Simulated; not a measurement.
# P2Rb6, PBE: a self-consistent calculation at fixed positions

Program: an electronic-structure code (development build), plane waves with its own PAW datasets. The cell is a known structure type with other elements put in, then strained and with its atoms displaced. It was generated, and needn't be a real material.

## Input

Lengths are in Å, energies in eV and positions fractional. Keys for the starting density, mixing and convergence are left out.

```yaml
crystal:
  lattice:
    - [2.865178, 4.96309, 0.058558]
    - [-3.116937, 5.108443, -0.12248]
    - [0.319703, -0.065173, 10.735514]
  atoms:
    - { symbol: P, position: [0.40754, 0.241974, 0.256996] }
    - { symbol: P, position: [0.688654, 0.65082, 0.758866] }
    - { symbol: Rb, position: [0.354461, 0.362264, 0.563671] }
    - { symbol: Rb, position: [0.684556, 0.668045, 0.088457] }
    - { symbol: Rb, position: [0.315645, 0.338724, 0.937372] }
    - { symbol: Rb, position: [0.732454, 0.619082, 0.412252] }
    - { symbol: Rb, position: [0.984935, 0.019086, 0.26303] }
    - { symbol: Rb, position: [0.975037, 0.039297, 0.786572] }
kpoints:
  mp_grid: { grid: [4, 4, 2], shift: [0.0, 0.0, 0.0] }
magnetization:
  spin_polarized: false
scf:
  occupations: { method: fermi_dirac }
  lower_state_search: "off"
hamiltonian:
  pseudopotentials: { kind: paw }
  xc: pbe
basis:
  ecutwfc: 420
```

## Result

- Free energy: -21115.9842 eV per cell, -2639.4980 eV per atom (its zero depends on the PAW datasets)
- Energy extrapolated to zero smearing: -21115.9680 eV per cell
- Valence electrons: 64
- k-points at the start of the run: 20
- Spin: not polarised

Electrons near each atom are the smooth valence density's integral over a sphere (radii in Å: P 1.39, Rb 1.40). The spheres may overlap, only waves up to 11 Å⁻¹ are summed, and the values aren't ionic charges.

| Atom | Electrons |
|---|---|
| P 1 | 4.25 |
| P 2 | 4.15 |
| Rb 3 | 7.47 |
| Rb 4 | 7.47 |
| Rb 5 | 7.47 |
| Rb 6 | 7.47 |
| Rb 7 | 7.52 |
| Rb 8 | 7.48 |

Long-wave Fourier components of the smooth valence density, as its integral over the cell times exp(-iG·r), in electrons:

| h k l | d, Å | Re | Im |
|---|---|---|---|
| 0 0 1 | 10.720 | 1.27 | -2.46 |
| 0 0 2 | 5.360 | -5.58 | 4.81 |
| 0 1 0 | 5.247 | -5.14 | -3.59 |
| 1 1 0 | 5.031 | -4.29 | 0.42 |
| 1 0 0 | 5.027 | -1.83 | 4.35 |
| 0 1 -1 | 4.824 | -0.27 | 1.99 |
| 1 0 1 | 4.633 | 5.19 | 0.09 |
| 0 1 1 | 4.609 | 5.71 | -0.86 |
| 1 1 -1 | 4.572 | 1.98 | -3.32 |
| 1 1 1 | 4.537 | -4.31 | 0.86 |
| 1 0 -1 | 4.475 | -3.93 | -1.36 |
| 0 1 -2 | 3.863 | -17.9 | -2.41 |
| 1 0 2 | 3.752 | -12.1 | 1.07 |
| 1 1 -2 | 3.687 | -13.4 | 1.84 |

This state isn't known to be the ground state.
